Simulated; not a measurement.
# Re2Pb2Cl2N8, a composed functional: a self-consistent calculation at fixed positions

Program: an electronic-structure code (development build), plane waves with its own PAW datasets. The cell is a known structure type with other elements put in, at an estimated volume. It was generated, and needn't be a real material.

## Input

Lengths are in Å, energies in eV and positions fractional. Keys for the starting density, mixing and convergence are left out.

```yaml
crystal:
  lattice:
    - [5.733844, 0.0, 0.0]
    - [0.0, 9.52837671, 0.0]
    - [0.0, 0.0, 4.50793209]
  atoms:
    - { symbol: Re, position: [0.0, 0.13176, 0.24821] }
    - { symbol: Re, position: [0.5, 0.86824, 0.74821] }
    - { symbol: Pb, position: [0.5, 0.32266, 0.7156] }
    - { symbol: Pb, position: [0.0, 0.67734, 0.2156] }
    - { symbol: Cl, position: [0.5, 0.5359, 0.1625] }
    - { symbol: Cl, position: [0.0, 0.4641, 0.6625] }
    - { symbol: "N", position: [0.0, 0.9567, 0.143] }
    - { symbol: "N", position: [0.5, 0.0433, 0.643] }
    - { symbol: "N", position: [0.2526, 0.2225, 0.139] }
    - { symbol: "N", position: [0.2474, 0.7775, 0.639] }
    - { symbol: "N", position: [0.7474, 0.2225, 0.139] }
    - { symbol: "N", position: [0.7526, 0.7775, 0.639] }
    - { symbol: "N", position: [0.0, 0.133, 0.622] }
    - { symbol: "N", position: [0.5, 0.867, 0.122] }
kpoints:
  mp_grid: { grid: [3, 2, 4], shift: [0.5, 0.5, 0.5] }
magnetization:
  spin_polarized: false
scf:
  occupations: { method: fermi_dirac }
  lower_state_search: "off"
hamiltonian:
  pseudopotentials: { kind: paw }
  xc:
    exchange: { pbe: { weight: 1.0, kappa: 0.676, mu: 0.1827 } }
    correlation: lyp
basis:
  ecutwfc: 420
```

## Result

- Free energy: -50424.7762 eV per cell, -3601.7697 eV per atom (its zero depends on the PAW datasets)
- Energy extrapolated to zero smearing: -50424.5368 eV per cell
- Valence electrons: 112
- k-points at the start of the run: 4
- Spin: not polarised

Electrons near each atom are the smooth valence density's integral over a sphere (radii in Å: Re 1.40, Pb 1.40, Cl 1.28, N 1.02). The spheres may overlap, only waves up to 11 Å⁻¹ are summed, and the values aren't ionic charges.

| Atom | Electrons |
|---|---|
| Re 1 | 15.80 |
| Re 2 | 15.80 |
| Pb 3 | 11.73 |
| Pb 4 | 11.73 |
| Cl 5 | 6.14 |
| Cl 6 | 6.14 |
| N 7 | 4.82 |
| N 8 | 4.82 |
| N 9 | 4.81 |
| N 10 | 4.81 |
| N 11 | 4.81 |
| N 12 | 4.81 |
| N 13 | 4.91 |
| N 14 | 4.91 |

Long-wave Fourier components of the smooth valence density, as its integral over the cell times exp(-iG·r), in electrons:

| h k l | d, Å | Re | Im |
|---|---|---|---|
| 0 1 0 | 9.528 | 13.7 | 0.00 |
| 1 1 0 | 4.913 | 0.00 | -4.16 |
| 1 -1 0 | 4.913 | 0.00 | 4.16 |
| 0 2 0 | 4.764 | -14.6 | 0.00 |
| 0 1 1 | 4.075 | -3.21 | 0.01 |
| 0 1 -1 | 4.075 | 3.21 | 0.01 |
| 1 2 0 | 3.664 | 0.00 | -32.8 |
| 1 -2 0 | 3.664 | 0.00 | 32.8 |
| 1 0 1 | 3.544 | -1.47 | -28.6 |
| 1 0 -1 | 3.544 | -1.47 | 28.6 |
| 1 1 1 | 3.321 | 3.47 | -13.7 |
| 1 1 -1 | 3.321 | 3.47 | 13.7 |
| 1 -1 1 | 3.321 | 3.47 | -13.7 |
| 1 -1 -1 | 3.321 | 3.47 | 13.7 |

This state isn't known to be the ground state.
